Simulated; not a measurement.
# SBeO4, HSE06: a self-consistent calculation at fixed positions

Program: an electronic-structure code (development build), plane waves with its own PAW datasets. The cell matches entry 1528540 of the Crystallography Open Database, at 1.010 times its volume per atom.

## Input

Lengths are in Å, energies in eV and positions fractional. Keys for the starting density, mixing and convergence are left out.

```yaml
crystal:
  lattice:
    - [0.0, 4.504509, 0.0]
    - [4.504509, 0.0, 0.0]
    - [2.252254, 2.252254, -3.461148]
  atoms:
    - { symbol: S, position: [0.0, 0.0, 0.0] }
    - { symbol: Be, position: [0.75, 0.25, 0.5] }
    - { symbol: O, position: [0.364, 0.002, 0.74] }
    - { symbol: O, position: [0.998, 0.104, 0.26] }
    - { symbol: O, position: [0.896, 0.258, 0.74] }
    - { symbol: O, position: [0.742, 0.636, 0.26] }
kpoints:
  mp_grid: { grid: [3, 3, 3], shift: [0, 0, 0] }
magnetization:
  spin_polarized: false
scf:
  occupations: { method: fermi_dirac, width: 0.0976 }
hamiltonian:
  pseudopotentials: { kind: paw }
  xc: hse06
basis:
  ecutwfc: 420
```

## Result

The hybrid ran on the mesh above. Its free energy and density were then corrected to a 5×5×5 mesh, by adding the change that a PBE run showed between the two meshes.

- Free energy: -3265.2958 eV per cell, -544.2160 eV per atom (its zero depends on the PAW datasets)
- Valence electrons: 32
- k-points at the start of the run: 6
- Spin: not polarised

Electrons near each atom are the smooth valence density's integral over a sphere (radii in Å: S 1.32, Be 1.31, O 0.95). The spheres may overlap, only waves up to 11 Å⁻¹ are summed, and the values aren't ionic charges.

| Atom | Electrons |
|---|---|
| S 1 | 9.63 |
| Be 2 | 5.28 |
| O 3 | 6.02 |
| O 4 | 6.02 |
| O 5 | 6.02 |
| O 6 | 6.02 |

Long-wave Fourier components of the smooth valence density, as its integral over the cell times exp(-iG·r), in electrons:

| h k l | d, Å | Re | Im |
|---|---|---|---|
| 0 1 0 | 3.776 | 8.47 | -5.09 |
| 0 1 1 | 3.776 | 8.47 | 5.09 |
| 1 0 0 | 3.776 | 8.47 | 5.09 |
| 1 0 1 | 3.776 | 8.47 | -5.09 |
| 0 0 1 | 3.461 | 0.85 | 0.00 |
| 1 -1 0 | 3.185 | 3.14 | 0.00 |
| 1 1 1 | 3.185 | 3.14 | 0.00 |
| 1 1 0 | 2.344 | 1.39 | -10.6 |
| 1 1 2 | 2.344 | 1.39 | 10.6 |
| 1 -1 1 | 2.344 | 1.39 | -10.6 |
| 1 -1 -1 | 2.344 | 1.39 | 10.6 |
| 0 2 1 | 2.252 | -5.80 | 0.00 |
| 2 0 1 | 2.252 | -5.80 | 0.00 |
| 0 1 -1 | 2.054 | -3.11 | -2.34 |

This state isn't known to be the ground state.
